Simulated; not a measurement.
# Ag2Cd4As2Se8, a composed functional: a self-consistent calculation at fixed positions

Program: an electronic-structure code (development build), plane waves with its own PAW datasets. The cell is a slab in vacuum. It was generated, and needn't be a real material.

## Input

Lengths are in Å, energies in eV and positions fractional. Keys for the starting density, mixing and convergence are left out.

```yaml
crystal:
  lattice:
    - [6.683635, 0.0, 0.0]
    - [0.009659, 8.243689, 0.0]
    - [0.0, 0.0, 22.07810511]
  atoms:
    - { symbol: Ag, position: [0.510219, 0.994446, 0.4544945] }
    - { symbol: Ag, position: [0.034116, 0.507091, 0.54953242] }
    - { symbol: Cd, position: [0.500944, 0.254777, 0.61500319] }
    - { symbol: Cd, position: [0.026499, 0.272718, 0.40684883] }
    - { symbol: Cd, position: [0.52439, 0.723025, 0.60312499] }
    - { symbol: Cd, position: [0.999681, 0.77029, 0.403697] }
    - { symbol: As, position: [0.543886, 0.514147, 0.43477487] }
    - { symbol: As, position: [0.013138, 0.037409, 0.56103008] }
    - { symbol: Se, position: [0.386671, 0.262236, 0.40519459] }
    - { symbol: Se, position: [0.894621, 0.257729, 0.59017978] }
    - { symbol: Se, position: [0.416661, 0.719552, 0.38499681] }
    - { symbol: Se, position: [0.882803, 0.786968, 0.61320871] }
    - { symbol: Se, position: [0.347138, 0.006892, 0.54441634] }
    - { symbol: Se, position: [0.855714, 0.494381, 0.4410613] }
    - { symbol: Se, position: [0.415106, 0.499465, 0.54811357] }
    - { symbol: Se, position: [0.904777, 0.984615, 0.44577305] }
kpoints:
  mp_grid: { grid: [3, 3, 1], shift: [0.5, 0.0, 0.0] }
magnetization:
  spin_polarized: false
scf:
  occupations: { method: fermi_dirac }
  lower_state_search: "off"
hamiltonian:
  pseudopotentials: { kind: paw }
  xc: { exchange: r2scan, correlation: pbe }
efield:
  axis: 3
  dipole_correction: true
basis:
  ecutwfc: 500
```

## Result

- Free energy: -101822.7461 eV per cell, -6363.9216 eV per atom (its zero depends on the PAW datasets)
- Energy extrapolated to zero smearing: -101822.7070 eV per cell
- Valence electrons: 276
- k-points at the start of the run: 5
- Spin: not polarised

Electrons near each atom are the smooth valence density's integral over a sphere (radii in Å: Ag 1.40, Cd 1.40, As 1.40, Se 1.40). The spheres may overlap, only waves up to 11 Å⁻¹ are summed, and the values aren't ionic charges.

| Atom | Electrons |
|---|---|
| Ag 1 | 18.20 |
| Ag 2 | 18.09 |
| Cd 3 | 18.63 |
| Cd 4 | 18.92 |
| Cd 5 | 18.81 |
| Cd 6 | 19.03 |
| As 7 | 14.58 |
| As 8 | 14.44 |
| Se 9 | 15.20 |
| Se 10 | 15.46 |
| Se 11 | 15.20 |
| Se 12 | 15.06 |
| Se 13 | 15.38 |
| Se 14 | 15.63 |
| Se 15 | 15.27 |
| Se 16 | 15.54 |

Long-wave Fourier components of the smooth valence density, as its integral over the cell times exp(-iG·r), in electrons:

| h k l | d, Å | Re | Im |
|---|---|---|---|
| 0 0 1 | 22.078 | -237 | 0.49 |
| 0 0 2 | 11.039 | 138 | 1.40 |
| 0 1 0 | 8.244 | -5.61 | -1.13 |
| 0 1 1 | 7.723 | 7.50 | 5.09 |
| 0 1 -1 | 7.723 | 0.56 | 0.30 |
| 0 0 3 | 7.359 | -19.4 | -5.78 |
| 1 0 0 | 6.684 | -1.28 | 2.14 |
| 0 1 2 | 6.605 | -4.64 | -8.72 |
| 0 1 -2 | 6.605 | 4.78 | -3.24 |
| 1 0 1 | 6.397 | -10.1 | -8.91 |
| 1 0 -1 | 6.397 | 8.26 | 6.57 |
| 1 0 2 | 5.717 | 15.1 | 9.81 |
| 1 0 -2 | 5.717 | -4.26 | -12.5 |
| 0 0 4 | 5.519 | -76.2 | 10.0 |

This state isn't known to be the ground state.
